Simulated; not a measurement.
# EuIrAl4Si2, r2SCAN: a self-consistent calculation at fixed positions

Program: an electronic-structure code (development build), plane waves with its own PAW datasets. The cell is disordered. It was generated, and needn't be a real material.

## Input

Lengths are in Å, energies in eV and positions fractional. Keys for the starting density, mixing and convergence are left out.

```yaml
crystal:
  lattice:
    - [5.70027, -1.321281, 0.105426]
    - [0.933884, 5.661466, 0.908891]
    - [0.324283, 0.375569, 4.693407]
  atoms:
    - { symbol: Eu, position: [0.817793, 0.108029, 0.997351] }
    - { symbol: Ir, position: [0.458525, 0.62537, 0.709214] }
    - { symbol: Al, position: [0.508895, 0.257119, 0.466175] }
    - { symbol: Al, position: [0.126345, 0.011124, 0.503318] }
    - { symbol: Al, position: [0.925067, 0.596425, 0.575401] }
    - { symbol: Al, position: [0.3569, 0.82101, 0.157198] }
    - { symbol: Si, position: [0.144546, 0.429845, 0.205594] }
    - { symbol: Si, position: [0.752274, 0.581548, 0.111305] }
kpoints:
  mp_grid: { grid: [3, 3, 4], shift: [0.5, 0.5, 0.5] }
magnetization:
  spin_polarized: false
scf:
  occupations: { method: fermi_dirac, width: 0.0225 }
  lower_state_search: standard
hamiltonian:
  pseudopotentials: { kind: paw }
  xc: r2scan
basis:
  ecutwfc: 500
```

## Result

- Free energy: -24160.0765 eV per cell, -3020.0096 eV per atom (its zero depends on the PAW datasets)
- Energy extrapolated to zero smearing: -24160.0707 eV per cell
- Valence electrons: 54
- k-points at the start of the run: 18
- Spin: not polarised

Electrons near each atom are the smooth valence density's integral over a sphere (radii in Å: Eu 1.40, Ir 1.40, Al 1.40, Si 1.40). The spheres may overlap, only waves up to 11 Å⁻¹ are summed, and the values aren't ionic charges.

| Atom | Electrons |
|---|---|
| Eu 1 | 14.83 |
| Ir 2 | 15.83 |
| Al 3 | 2.11 |
| Al 4 | 2.25 |
| Al 5 | 2.18 |
| Al 6 | 2.15 |
| Si 7 | 3.42 |
| Si 8 | 3.48 |

Long-wave Fourier components of the smooth valence density, as its integral over the cell times exp(-iG·r), in electrons:

| h k l | d, Å | Re | Im |
|---|---|---|---|
| 1 0 0 | 5.821 | -6.55 | 7.77 |
| 0 1 0 | 5.616 | -3.29 | 2.42 |
| 0 0 1 | 4.560 | 8.35 | 8.55 |
| 1 -1 0 | 4.212 | 3.06 | 20.2 |
| 0 1 1 | 4.071 | 1.34 | -14.6 |
| 1 1 0 | 3.890 | 18.6 | -2.34 |
| 1 0 1 | 3.747 | 8.85 | 0.89 |
| 1 0 -1 | 3.451 | 4.96 | 21.8 |
| 1 1 1 | 3.364 | 11.0 | 15.2 |
| 1 -1 -1 | 3.309 | 4.38 | 3.32 |
| 0 1 -1 | 3.174 | 15.6 | -1.57 |
| 1 -1 1 | 2.917 | -11.5 | 12.4 |
| 2 0 0 | 2.910 | 1.58 | 11.2 |
| 0 2 0 | 2.808 | 2.64 | -18.0 |

This state isn't known to be the ground state.
